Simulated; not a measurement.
# As4Sr4Nb4, a composed functional: a self-consistent calculation at fixed positions

Program: an electronic-structure code (development build), plane waves with its own PAW datasets. The cell is disordered. It was generated, and needn't be a real material.

## Input

Lengths are in Å, energies in eV and positions fractional. Keys for the starting density, mixing and convergence are left out.

```yaml
crystal:
  lattice:
    - [7.469103, -0.780232, 0.410618]
    - [0.183936, 6.269514, 0.274237]
    - [-1.315289, 0.468861, 6.36325]
  atoms:
    - { symbol: As, position: [0.474932, 0.863445, 0.848233] }
    - { symbol: As, position: [0.764292, 0.724305, 0.988012] }
    - { symbol: As, position: [0.760755, 0.524694, 0.325836] }
    - { symbol: As, position: [0.157513, 0.311339, 0.328565] }
    - { symbol: Sr, position: [0.87615, 0.135001, 0.561952] }
    - { symbol: Sr, position: [0.131176, 0.870581, 0.985678] }
    - { symbol: Sr, position: [0.096744, 0.709558, 0.512217] }
    - { symbol: Sr, position: [0.478907, 0.132224, 0.250572] }
    - { symbol: Nb, position: [0.623315, 0.458257, 0.699051] }
    - { symbol: Nb, position: [0.82017, 0.160149, 0.027043] }
    - { symbol: Nb, position: [0.421587, 0.624944, 0.294323] }
    - { symbol: Nb, position: [0.16275, 0.375683, 0.910833] }
kpoints:
  mp_grid: { grid: [3, 3, 3], shift: [0.5, 0.0, 0.0] }
magnetization:
  spin_polarized: false
scf:
  occupations: { method: fermi_dirac }
  lower_state_search: "off"
hamiltonian:
  pseudopotentials: { kind: paw }
  xc: { exchange: pbe, correlation: pbe }
basis:
  ecutwfc: 420
```

## Result

- Free energy: -51803.6190 eV per cell, -4316.9682 eV per atom (its zero depends on the PAW datasets)
- Energy extrapolated to zero smearing: -51803.3890 eV per cell
- Valence electrons: 152
- k-points at the start of the run: 14
- Spin: not polarised

Electrons near each atom are the smooth valence density's integral over a sphere (radii in Å: As 1.40, Sr 1.40, Nb 1.40). The spheres may overlap, only waves up to 11 Å⁻¹ are summed, and the values aren't ionic charges.

| Atom | Electrons |
|---|---|
| As 1 | 13.98 |
| As 2 | 14.25 |
| As 3 | 14.29 |
| As 4 | 14.14 |
| Sr 5 | 8.27 |
| Sr 6 | 8.32 |
| Sr 7 | 8.22 |
| Sr 8 | 8.22 |
| Nb 9 | 11.12 |
| Nb 10 | 11.23 |
| Nb 11 | 11.29 |
| Nb 12 | 11.19 |

Long-wave Fourier components of the smooth valence density, as its integral over the cell times exp(-iG·r), in electrons:

| h k l | d, Å | Re | Im |
|---|---|---|---|
| 1 0 0 | 7.419 | -0.95 | 10.8 |
| 0 0 1 | 6.405 | 15.0 | -11.7 |
| 0 1 0 | 6.231 | -17.9 | 2.47 |
| 1 0 -1 | 5.247 | 2.74 | 8.86 |
| 1 -1 0 | 4.910 | 5.37 | 11.4 |
| 0 1 1 | 4.705 | 7.15 | 22.8 |
| 1 1 0 | 4.644 | -5.19 | -20.0 |
| 1 0 1 | 4.528 | -6.67 | 2.00 |
| 1 -1 -1 | 4.277 | 4.57 | 16.2 |
| 0 1 -1 | 4.261 | 26.2 | -1.68 |
| 1 1 -1 | 3.794 | -13.4 | -7.85 |
| 1 1 1 | 3.726 | -12.6 | 6.50 |
| 2 0 0 | 3.709 | -13.3 | -9.31 |
| 1 -1 1 | 3.603 | -0.54 | 1.81 |

This state isn't known to be the ground state.
